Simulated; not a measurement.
# Cs2Au2Te2O8Li2Fe2P2, PBE: a self-consistent calculation at fixed positions

Program: an electronic-structure code (development build), plane waves with its own PAW datasets. The cell is a stack of two films. It was generated, and needn't be a real material.

## Input

Lengths are in Å, energies in eV and positions fractional. Keys for the starting density, mixing and convergence are left out.

```yaml
crystal:
  lattice:
    - [5.887628, 0.085758, 0.019984]
    - [0.071368, 5.119051, 0.154845]
    - [0.040278, 0.375018, 12.726412]
  atoms:
    - { symbol: Cs, position: [0.462374, 0.097421, 0.114988] }
    - { symbol: Cs, position: [0.977027, 0.125977, 0.468109] }
    - { symbol: Au, position: [0.260641, 0.608044, 0.309527] }
    - { symbol: Au, position: [0.728599, 0.594088, 0.30577] }
    - { symbol: Te, position: [0.476886, 0.567003, 0.478954] }
    - { symbol: Te, position: [0.982597, 0.591705, 0.122964] }
    - { symbol: O, position: [0.742808, 0.176904, 0.701826] }
    - { symbol: O, position: [0.235243, 0.551765, 0.856994] }
    - { symbol: O, position: [0.263371, 0.269497, 0.661948] }
    - { symbol: O, position: [0.695785, 0.479769, 0.877323] }
    - { symbol: Li, position: [0.742042, 0.952944, 0.884429] }
    - { symbol: Li, position: [0.237417, 0.761926, 0.668193] }
    - { symbol: Fe, position: [0.006073, 0.342078, 0.782566] }
    - { symbol: Fe, position: [0.504016, 0.370985, 0.787148] }
    - { symbol: P, position: [0.756834, 0.847314, 0.654291] }
    - { symbol: P, position: [0.244067, 0.879259, 0.902042] }
    - { symbol: O, position: [0.956853, 0.71843, 0.675453] }
    - { symbol: O, position: [0.471751, 0.014274, 0.859111] }
    - { symbol: O, position: [0.033827, 0.033947, 0.866006] }
    - { symbol: O, position: [0.537605, 0.70939, 0.688993] }
kpoints:
  mp_grid: { grid: [3, 4, 2], shift: [0.0, 0.5, 0.5] }
magnetization:
  spin_polarized: false
scf:
  occupations: { method: fermi_dirac }
  lower_state_search: "off"
hamiltonian:
  pseudopotentials: { kind: paw }
  xc: pbe
basis:
  ecutwfc: 420
```

## Result

- Free energy: -67020.5311 eV per cell, -3351.0266 eV per atom (its zero depends on the PAW datasets)
- Energy extrapolated to zero smearing: -67020.2826 eV per cell
- Valence electrons: 184
- k-points at the start of the run: 12
- Spin: not polarised

Electrons near each atom are the smooth valence density's integral over a sphere (radii in Å: Cs 1.40, Au 1.40, Te 1.40, O 0.95, Li 1.40, Fe 1.40, P 1.39). The spheres may overlap, only waves up to 11 Å⁻¹ are summed, and the values aren't ionic charges.

| Atom | Electrons |
|---|---|
| Cs 1 | 6.70 |
| Cs 2 | 6.72 |
| Au 3 | 17.86 |
| Au 4 | 17.83 |
| Te 5 | 14.17 |
| Te 6 | 14.05 |
| O 7 | 5.64 |
| O 8 | 5.66 |
| O 9 | 5.43 |
| O 10 | 5.56 |
| Li 11 | 4.24 |
| Li 12 | 4.09 |
| Fe 13 | 15.79 |
| Fe 14 | 16.34 |
| P 15 | 8.41 |
| P 16 | 7.18 |
| O 17 | 6.11 |
| O 18 | 5.86 |
| O 19 | 5.97 |
| O 20 | 5.89 |

Long-wave Fourier components of the smooth valence density, as its integral over the cell times exp(-iG·r), in electrons:

| h k l | d, Å | Re | Im |
|---|---|---|---|
| 0 0 1 | 12.709 | -4.71 | 26.1 |
| 0 0 2 | 6.355 | -49.2 | 26.2 |
| 1 0 0 | 5.886 | -4.95 | -1.07 |
| 1 0 1 | 5.352 | 10.9 | -4.77 |
| 1 0 -1 | 5.330 | 12.7 | 1.98 |
| 0 1 0 | 5.111 | -50.4 | 9.61 |
| 0 1 1 | 4.843 | 46.5 | 5.72 |
| 0 1 -1 | 4.647 | -23.5 | -26.6 |
| 1 0 2 | 4.330 | 0.47 | -16.5 |
| 1 0 -2 | 4.307 | -8.51 | 8.55 |
| 0 0 3 | 4.236 | -10.9 | -16.5 |
| 0 1 2 | 4.104 | 28.0 | -9.45 |
| 1 1 0 | 3.914 | 6.62 | -0.24 |
| 0 1 -2 | 3.872 | 20.6 | 19.2 |

This state isn't known to be the ground state.
